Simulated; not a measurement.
# Ru, PBE: a self-consistent calculation at fixed positions

Program: an electronic-structure code (development build), plane waves with its own PAW datasets. The cell is a known structure type with other elements put in, at an estimated volume. It was generated, and needn't be a real material.

## Input

Lengths are in Å, energies in eV and positions fractional. Keys for the starting density, mixing and convergence are left out.

```yaml
crystal:
  lattice:
    - [0.0, 1.911045, 1.911045]
    - [1.911045, 0.0, 1.911045]
    - [1.911045, 1.911045, 0.0]
  atoms:
    - { symbol: Ru, position: [0.0, 0.0, 0.0] }
kpoints:
  mp_grid: { grid: [8, 8, 8], shift: [0.0, 0.0, 0.0] }
magnetization:
  spin_polarized: false
scf:
  occupations: { method: methfessel_paxton, width: 0.047 }
  lower_state_search: "off"
hamiltonian:
  pseudopotentials: { kind: paw }
  xc: pbe
basis:
  ecutwfc: 420
```

## Result

- Free energy: -5878.6101 eV per cell, -5878.6101 eV per atom (its zero depends on the PAW datasets)
- Energy extrapolated to zero smearing: -5878.6100 eV per cell
- Valence electrons: 16
- k-points at the start of the run: 29
- Spin: not polarised

Electrons near each atom are the smooth valence density's integral over a sphere (radii in Å: Ru 1.40). The spheres may overlap, only waves up to 11 Å⁻¹ are summed, and the values aren't ionic charges.

| Atom | Electrons |
|---|---|
| Ru 1 | 15.34 |

Long-wave Fourier components of the smooth valence density, as its integral over the cell times exp(-iG·r), in electrons:

| h k l | d, Å | Re | Im |
|---|---|---|---|
| 0 0 1 | 2.207 | 6.68 | 0.00 |
| 0 1 0 | 2.207 | 6.68 | 0.00 |
| 1 0 0 | 2.207 | 6.68 | 0.00 |
| 1 1 1 | 2.207 | 6.68 | 0.00 |
| 0 1 1 | 1.911 | 5.30 | 0.00 |
| 1 0 1 | 1.911 | 5.30 | 0.00 |
| 1 1 0 | 1.911 | 5.30 | 0.00 |
| 1 2 1 | 1.351 | 2.27 | 0.00 |
| 2 1 1 | 1.351 | 2.27 | 0.00 |
| 0 1 -1 | 1.351 | 2.27 | 0.00 |
| 1 0 -1 | 1.351 | 2.27 | 0.00 |
| 1 1 2 | 1.351 | 2.27 | 0.00 |
| 1 -1 0 | 1.351 | 2.27 | 0.00 |
| 0 1 2 | 1.152 | 1.15 | 0.00 |

This state isn't known to be the ground state.
